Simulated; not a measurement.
# In2Si2La, PBE: a self-consistent calculation at fixed positions

Program: an electronic-structure code (development build), plane waves with its own PAW datasets. The cell is a known structure type with other elements put in, then strained and with its atoms displaced. It was generated, and needn't be a real material.

## Input

Lengths are in Å, energies in eV and positions fractional. Keys for the starting density, mixing and convergence are left out.

```yaml
crystal:
  lattice:
    - [-0.007418, 4.557875, 0.008694]
    - [4.510685, -0.007418, -0.013105]
    - [2.267331, 2.264814, -5.389428]
  atoms:
    - { symbol: In, position: [0.734177, 0.2194, 0.509658] }
    - { symbol: In, position: [0.294332, 0.75492, 0.467286] }
    - { symbol: Si, position: [0.367291, 0.362046, 0.26685] }
    - { symbol: Si, position: [0.613788, 0.626284, 0.780483] }
    - { symbol: La, position: [0.029857, 0.988674, 0.970063] }
kpoints:
  mp_grid: { grid: [4, 4, 4], shift: [0.0, 0.5, 0.5] }
magnetization:
  spin_polarized: false
scf:
  occupations: { method: gaussian, width: 0.1195 }
  lower_state_search: "off"
hamiltonian:
  pseudopotentials: { kind: paw }
  xc: pbe
basis:
  ecutwfc: 420
```

## Result

- Free energy: -18717.2016 eV per cell, -3743.4403 eV per atom (its zero depends on the PAW datasets)
- Energy extrapolated to zero smearing: -18717.1929 eV per cell
- Valence electrons: 45
- k-points at the start of the run: 32
- Spin: not polarised

Electrons near each atom are the smooth valence density's integral over a sphere (radii in Å: In 1.40, Si 1.40, La 1.40). The spheres may overlap, only waves up to 11 Å⁻¹ are summed, and the values aren't ionic charges.

| Atom | Electrons |
|---|---|
| In 1 | 11.72 |
| In 2 | 11.72 |
| Si 3 | 3.47 |
| Si 4 | 3.31 |
| La 5 | 8.20 |

Long-wave Fourier components of the smooth valence density, as its integral over the cell times exp(-iG·r), in electrons:

| h k l | d, Å | Re | Im |
|---|---|---|---|
| 0 0 1 | 5.387 | -13.4 | -0.10 |
| 1 0 0 | 4.204 | -0.50 | -1.04 |
| 1 0 1 | 4.192 | 4.21 | 0.26 |
| 0 1 1 | 4.169 | 3.16 | 2.04 |
| 0 1 0 | 4.152 | 5.43 | 0.52 |
| 1 -1 0 | 3.211 | -8.90 | 1.62 |
| 1 1 1 | 3.201 | -8.78 | -0.82 |
| 1 0 -1 | 2.826 | 8.93 | -1.78 |
| 0 1 2 | 2.818 | 2.07 | 0.75 |
| 1 0 2 | 2.816 | 5.70 | 0.45 |
| 0 1 -1 | 2.802 | 1.27 | -0.20 |
| 1 -1 -1 | 2.767 | 16.5 | -4.73 |
| 1 1 2 | 2.753 | 17.2 | 2.72 |
| 1 -1 1 | 2.750 | 17.1 | -1.60 |

This state isn't known to be the ground state.
